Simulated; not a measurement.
# Pd, a composed functional: a self-consistent calculation at fixed positions

Program: an electronic-structure code (development build), plane waves with its own PAW datasets. The system is an isolated atom, molecule or cluster in a periodic box.

## Input

Lengths are in Å, energies in eV and positions fractional. Keys for the starting density, mixing and convergence are left out.

```yaml
crystal:
  lattice:
    - [9.255177, 0.0, 0.0]
    - [0.0, 9.916863, 0.0]
    - [0.0, 0.0, 9.709474]
  atoms:
    - { symbol: Pd, position: [0.451826, 0.549446, 0.22311] }
kpoints:
  mp_grid: { grid: [1, 1, 1], shift: [0.0, 0.0, 0.0] }
magnetization:
  spin_polarized: false
scf:
  occupations: { method: fermi_dirac, width: 0.0569 }
  lower_state_search: "off"
hamiltonian:
  pseudopotentials: { kind: paw }
  xc: { exchange: rpw86, correlation: pbe }
basis:
  ecutwfc: 420
```

## Result

- Free energy: -7014.3772 eV per cell, -7014.3772 eV per atom (its zero depends on the PAW datasets)
- Energy extrapolated to zero smearing: -7014.3720 eV per cell
- Valence electrons: 18
- k-points at the start of the run: 1
- Spin: not polarised

Electrons near each atom are the smooth valence density's integral over a sphere (radii in Å: Pd 1.40). The spheres may overlap, only waves up to 11 Å⁻¹ are summed, and the values aren't ionic charges.

| Atom | Electrons |
|---|---|
| Pd 1 | 16.97 |

Long-wave Fourier components of the smooth valence density, as its integral over the cell times exp(-iG·r), in electrons:

| h k l | d, Å | Re | Im |
|---|---|---|---|
| 0 1 0 | 9.917 | -16.4 | 5.27 |
| 0 0 1 | 9.710 | 2.89 | -17.0 |
| 1 0 0 | 9.255 | -16.4 | -5.10 |
| 0 1 1 | 6.938 | 2.33 | 16.3 |
| 0 1 -1 | 6.938 | -7.61 | -14.6 |
| 1 1 0 | 6.766 | 16.4 | -0.13 |
| 1 -1 0 | 6.766 | 13.4 | 9.45 |
| 1 0 1 | 6.699 | -7.45 | 14.6 |
| 1 0 -1 | 6.699 | 2.19 | -16.2 |
| 1 1 1 | 5.551 | 2.52 | -15.5 |
| 1 1 -1 | 5.551 | 2.77 | 15.5 |
| 1 -1 1 | 5.551 | 11.1 | -11.2 |
| 1 -1 -1 | 5.551 | -6.77 | 14.2 |
| 0 2 0 | 4.958 | 12.4 | -8.88 |

This state isn't known to be the ground state.
